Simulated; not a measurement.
# O2Ca2As6, B3LYP: a self-consistent calculation at fixed positions

Program: an electronic-structure code (development build), plane waves with its own PAW datasets. The cell is a known structure type with other elements put in, at an estimated volume. It was generated, and needn't be a real material.

## Input

Lengths are in Å, energies in eV and positions fractional. Keys for the starting density, mixing and convergence are left out.

```yaml
crystal:
  lattice:
    - [0.0, 3.567532, 0.0]
    - [7.792629, -1.783766, 0.0]
    - [3.45353, 0.0, -7.878578]
  atoms:
    - { symbol: O, position: [0.731, 0.462, 0.579] }
    - { symbol: O, position: [0.269, 0.538, 0.421] }
    - { symbol: Ca, position: [0.196, 0.392, 0.6849] }
    - { symbol: Ca, position: [0.804, 0.608, 0.3151] }
    - { symbol: As, position: [0.33, 0.66, 0.7505] }
    - { symbol: As, position: [0.67, 0.34, 0.2495] }
    - { symbol: As, position: [0.6169, 0.2338, 0.9341] }
    - { symbol: As, position: [0.3831, 0.7662, 0.0659] }
    - { symbol: As, position: [0.0479, 0.0958, 0.6497] }
    - { symbol: As, position: [0.9521, 0.9042, 0.3503] }
kpoints:
  mp_grid: { grid: [3, 2, 1], shift: [0, 0, 0] }
magnetization:
  spin_polarized: false
scf:
  occupations: { method: fermi_dirac }
hamiltonian:
  pseudopotentials: { kind: paw }
  xc: b3lyp
basis:
  ecutwfc: 420
```

## Result

The hybrid ran on the mesh above. Its free energy and density were then corrected to a 5×3×3 mesh, by adding the change that a BLYP run showed between the two meshes.

- Free energy: -33963.6465 eV per cell, -3396.3647 eV per atom (its zero depends on the PAW datasets)
- Valence electrons: 122
- k-points at the start of the run: 4
- Spin: not polarised

Electrons near each atom are the smooth valence density's integral over a sphere (radii in Å: O 0.95, Ca 1.40, As 1.40). The spheres may overlap, only waves up to 11 Å⁻¹ are summed, and the values aren't ionic charges.

| Atom | Electrons |
|---|---|
| O 1 | 5.73 |
| O 2 | 5.73 |
| Ca 3 | 9.69 |
| Ca 4 | 9.69 |
| As 5 | 13.61 |
| As 6 | 13.61 |
| As 7 | 13.63 |
| As 8 | 13.63 |
| As 9 | 13.53 |
| As 10 | 13.53 |

Long-wave Fourier components of the smooth valence density, as its integral over the cell times exp(-iG·r), in electrons:

| h k l | d, Å | Re | Im |
|---|---|---|---|
| 0 0 1 | 7.879 | -8.21 | 0.00 |
| 0 1 0 | 7.137 | -14.3 | 0.00 |
| 0 1 1 | 6.826 | 16.2 | 0.00 |
| 0 1 -1 | 4.471 | -5.95 | 0.00 |
| 0 1 2 | 4.244 | 6.28 | 0.00 |
| 0 0 2 | 3.939 | -18.3 | 0.00 |
| 0 2 1 | 3.890 | -9.51 | 0.00 |
| 0 2 0 | 3.568 | -11.5 | 0.00 |
| 1 0 0 | 3.461 | -2.80 | 0.00 |
| 1 -1 0 | 3.461 | -2.81 | 0.00 |
| 0 2 2 | 3.413 | -7.42 | 0.00 |
| 1 0 1 | 3.289 | -2.78 | 0.00 |
| 1 -1 -1 | 3.289 | -2.80 | 0.00 |
| 1 0 -1 | 3.061 | -48.2 | 0.00 |

This state isn't known to be the ground state.
